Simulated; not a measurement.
# PdCoO2, PBE: a self-consistent calculation at fixed positions

Program: an electronic-structure code (development build), plane waves with its own PAW datasets. The cell is strained, with displaced atoms. It was generated, and needn't be a real material.

## Input

Lengths are in Å, energies in eV and positions fractional. Keys for the starting density, mixing and convergence are left out.

```yaml
crystal:
  lattice:
    - [1.374612, 2.389068, -0.033901]
    - [-1.402184, 2.404986, -0.01173]
    - [-0.037255, -1.653208, 5.781881]
  atoms:
    - { symbol: Pd, position: [0.018078, 0.982424, 0.981812], spin: 1, spin_axis: [1.0, 0.0, 0.0] }
    - { symbol: Co, position: [0.507082, 0.46226, 0.507125], spin: 3, spin_axis: [1.0, 0.0, 0.0] }
    - { symbol: O, position: [0.214539, 0.017595, 0.341353] }
    - { symbol: O, position: [0.930441, 0.877253, 0.694492] }
kpoints:
  mp_grid: { grid: [7, 7, 3], shift: [0.0, 0.5, 0.0] }
magnetization:
  noncollinear: true
  spin_orbit: false
  spin_spiral: { q: [0.0, 0.0, 0.0] }
scf:
  occupations: { method: fermi_dirac }
hamiltonian:
  pseudopotentials: { kind: paw }
  xc: pbe
basis:
  ecutwfc: 420
```

## Result

- Free energy: -13230.2736 eV per cell, -3307.5684 eV per atom (its zero depends on the PAW datasets)
- Energy extrapolated to zero smearing: -13230.2570 eV per cell
- Valence electrons: 47
- k-points at the start of the run: 74
- Spin: spinor wavefunctions, with every site's spin moment under 0.01 μB

Electrons near each atom are the smooth valence density's integral over a sphere (radii in Å: Pd 1.40, Co 1.39, O 0.95). The spheres may overlap, only waves up to 11 Å⁻¹ are summed, and the values aren't ionic charges.

| Atom | Electrons |
|---|---|
| Pd 1 | 18.20 |
| Co 2 | 18.35 |
| O 3 | 5.79 |
| O 4 | 6.00 |

Long-wave Fourier components of the smooth valence density, as its integral over the cell times exp(-iG·r), in electrons:

| h k l | d, Å | Re | Im |
|---|---|---|---|
| 0 0 1 | 5.765 | -4.58 | 3.01 |
| 0 0 2 | 2.883 | 18.2 | 2.63 |
| 0 1 0 | 2.393 | 4.83 | 0.61 |
| 1 1 -1 | 2.380 | 4.14 | -3.73 |
| 1 0 0 | 2.360 | 2.33 | -2.56 |
| 0 1 -1 | 2.323 | 19.2 | 2.89 |
| 1 0 -1 | 2.318 | 22.3 | -3.04 |
| 1 1 0 | 2.298 | 21.0 | 1.82 |
| 1 1 -2 | 2.113 | 11.5 | 0.36 |
| 0 1 1 | 2.112 | 12.7 | 2.62 |
| 1 0 1 | 2.071 | 12.4 | 2.47 |
| 1 0 -2 | 1.988 | -8.41 | -1.57 |
| 0 1 -2 | 1.976 | -6.22 | -6.68 |
| 1 1 1 | 1.952 | -7.70 | 0.76 |

This state isn't known to be the ground state.
